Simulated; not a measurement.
# Pr4Al4Te4, PBE: a self-consistent calculation at fixed positions

Program: an electronic-structure code (development build), plane waves with its own PAW datasets. The cell is disordered. It was generated, and needn't be a real material.

## Input

Lengths are in Å, energies in eV and positions fractional. Keys for the starting density, mixing and convergence are left out.

```yaml
crystal:
  lattice:
    - [6.693251, 0.724719, -0.755423]
    - [0.042036, 7.021564, 0.907342]
    - [-1.075197, -0.490573, 6.90825]
  atoms:
    - { symbol: Pr, position: [0.590688, 0.959712, 0.25365] }
    - { symbol: Pr, position: [0.086486, 0.851986, 0.037447] }
    - { symbol: Pr, position: [0.70785, 0.438423, 0.375269] }
    - { symbol: Pr, position: [0.803647, 0.451168, 0.904636] }
    - { symbol: Al, position: [0.270817, 0.54024, 0.619796] }
    - { symbol: Al, position: [0.652836, 0.060222, 0.852846] }
    - { symbol: Al, position: [0.889553, 0.09386, 0.638855] }
    - { symbol: Al, position: [0.512433, 0.79686, 0.638123] }
    - { symbol: Te, position: [0.924074, 0.737706, 0.610893] }
    - { symbol: Te, position: [0.269525, 0.118712, 0.633435] }
    - { symbol: Te, position: [0.184004, 0.231995, 0.236623] }
    - { symbol: Te, position: [0.350917, 0.450297, 0.999504] }
kpoints:
  mp_grid: { grid: [3, 3, 3], shift: [0.0, 0.0, 0.0] }
magnetization:
  spin_polarized: false
scf:
  occupations: { method: fermi_dirac }
  lower_state_search: "off"
hamiltonian:
  pseudopotentials: { kind: paw }
  xc: pbe
basis:
  ecutwfc: 420
```

## Result

- Free energy: -57805.9269 eV per cell, -4817.1606 eV per atom (its zero depends on the PAW datasets)
- Energy extrapolated to zero smearing: -57804.9585 eV per cell
- Valence electrons: 128
- k-points at the start of the run: 14
- Spin: not polarised

Electrons near each atom are the smooth valence density's integral over a sphere (radii in Å: Pr 1.40, Al 1.40, Te 1.40). The spheres may overlap, only waves up to 11 Å⁻¹ are summed, and the values aren't ionic charges.

| Atom | Electrons |
|---|---|
| Pr 1 | 10.50 |
| Pr 2 | 10.48 |
| Pr 3 | 10.51 |
| Pr 4 | 10.50 |
| Al 5 | 2.10 |
| Al 6 | 2.25 |
| Al 7 | 2.38 |
| Al 8 | 2.19 |
| Te 9 | 14.39 |
| Te 10 | 14.27 |
| Te 11 | 14.26 |
| Te 12 | 14.28 |

Long-wave Fourier components of the smooth valence density, as its integral over the cell times exp(-iG·r), in electrons:

| h k l | d, Å | Re | Im |
|---|---|---|---|
| 0 1 0 | 7.020 | -3.51 | -9.36 |
| 0 0 1 | 6.725 | 3.34 | -2.45 |
| 1 0 0 | 6.480 | 6.91 | -9.81 |
| 1 0 -1 | 5.484 | -1.07 | -19.9 |
| 0 1 1 | 5.079 | -24.6 | -5.52 |
| 1 1 0 | 5.067 | -17.2 | -0.09 |
| 0 1 -1 | 4.661 | -1.24 | -0.33 |
| 1 -1 0 | 4.506 | 21.2 | -22.8 |
| 1 1 -1 | 4.384 | 21.5 | 7.05 |
| 1 -1 -1 | 4.262 | -16.9 | 13.1 |
| 1 0 1 | 4.131 | -4.87 | -0.99 |
| 1 1 1 | 3.777 | 11.2 | 11.2 |
| 0 2 0 | 3.510 | 4.11 | 8.53 |
| 1 0 -2 | 3.392 | 24.6 | 9.63 |

This state isn't known to be the ground state.
